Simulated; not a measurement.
# Ca4Cu2O6, PBE: a self-consistent calculation at fixed positions

Program: an electronic-structure code (development build), plane waves with its own PAW datasets. The cell matches entry 2002257 of the Crystallography Open Database, at 1.004 times its volume per atom.

## Input

Lengths are in Å, energies in eV and positions fractional. Keys for the starting density, mixing and convergence are left out.

```yaml
crystal:
  lattice:
    - [-12.25547102, 3.78408571, 3.2633859]
    - [6.12773551, -1.89204285, 1.63169295]
    - [6.12773551, 1.89204285, -1.63169295]
  atoms:
    - { symbol: Ca, position: [0.25, 0.65, 0.15] }
    - { symbol: Ca, position: [0.75, 0.65, 0.15] }
    - { symbol: Ca, position: [0.25, 0.35, 0.85] }
    - { symbol: Ca, position: [0.75, 0.35, 0.85] }
    - { symbol: Cu, position: [0.25, 0.0, 0.5] }
    - { symbol: Cu, position: [0.75, 0.0, 0.5] }
    - { symbol: O, position: [0.25, 0.84, 0.34] }
    - { symbol: O, position: [0.75, 0.84, 0.34] }
    - { symbol: O, position: [0.25, 0.16, 0.66] }
    - { symbol: O, position: [0.75, 0.16, 0.66] }
    - { symbol: O, position: [0.0, 0.0, 0.0] }
    - { symbol: O, position: [0.5, 0.0, 0.0] }
kpoints:
  mp_grid: { grid: [4, 6, 5], shift: [0.5, 0.5, 0.5] }
magnetization:
  spin_polarized: true
scf:
  occupations: { method: fermi_dirac, width: 0.0281 }
hamiltonian:
  pseudopotentials: { kind: paw }
  xc: pbe
basis:
  ecutwfc: 420
```

## Result

- Free energy: -23933.5679 eV per cell, -1994.4640 eV per atom (its zero depends on the PAW datasets)
- Energy extrapolated to zero smearing: -23933.5678 eV per cell
- Valence electrons: 114
- k-points at the start of the run: 60 (the crystal's symmetry wasn't imposed)
- Spin: collinear
- Total spin moment of the cell: about 0.0 μB

Electrons near each atom are the smooth valence density's integral over a sphere (radii in Å: Ca 1.40, Cu 1.40, O 0.95). The spheres may overlap, only waves up to 11 Å⁻¹ are summed, and the values aren't ionic charges. The spin moments are the program's own, from other spheres that don't overlap.

| Atom | Electrons | Spin moment, μB |
|---|---|---|
| Ca 1 | 8.62 | 0.00 |
| Ca 2 | 8.62 | 0.00 |
| Ca 3 | 8.62 | 0.00 |
| Ca 4 | 8.62 | 0.00 |
| Cu 5 | 19.32 | 0.27 |
| Cu 6 | 19.32 | -0.27 |
| O 7 | 5.66 | 0.05 |
| O 8 | 5.66 | -0.05 |
| O 9 | 5.66 | 0.05 |
| O 10 | 5.66 | -0.05 |
| O 11 | 5.72 | 0.00 |
| O 12 | 5.72 | 0.00 |

Long-wave Fourier components of the smooth valence density, as its integral over the cell times exp(-iG·r), in electrons:

| h k l | d, Å | Re | Im |
|---|---|---|---|
| 2 -1 -1 | 6.128 | 26.4 | 0.00 |
| 0 0 1 | 3.616 | -16.5 | 0.00 |
| 2 -1 0 | 3.616 | -16.5 | 0.00 |
| 2 0 -1 | 3.154 | 35.0 | 0.00 |
| 0 1 0 | 3.154 | 35.0 | 0.00 |
| 4 -2 -2 | 3.064 | 7.87 | 0.00 |
| 2 -1 -2 | 2.776 | -22.3 | 0.00 |
| 4 -2 -1 | 2.776 | -22.3 | 0.00 |
| 2 -2 -1 | 2.550 | 37.3 | 0.00 |
| 4 -1 -2 | 2.550 | 37.3 | 0.00 |
| 2 0 0 | 2.471 | -52.8 | 0.00 |
| 0 1 -1 | 2.471 | -52.8 | 0.00 |
| 4 -1 -1 | 2.292 | -6.33 | 0.00 |
| 0 1 1 | 2.292 | -6.33 | 0.00 |

This state isn't known to be the ground state.
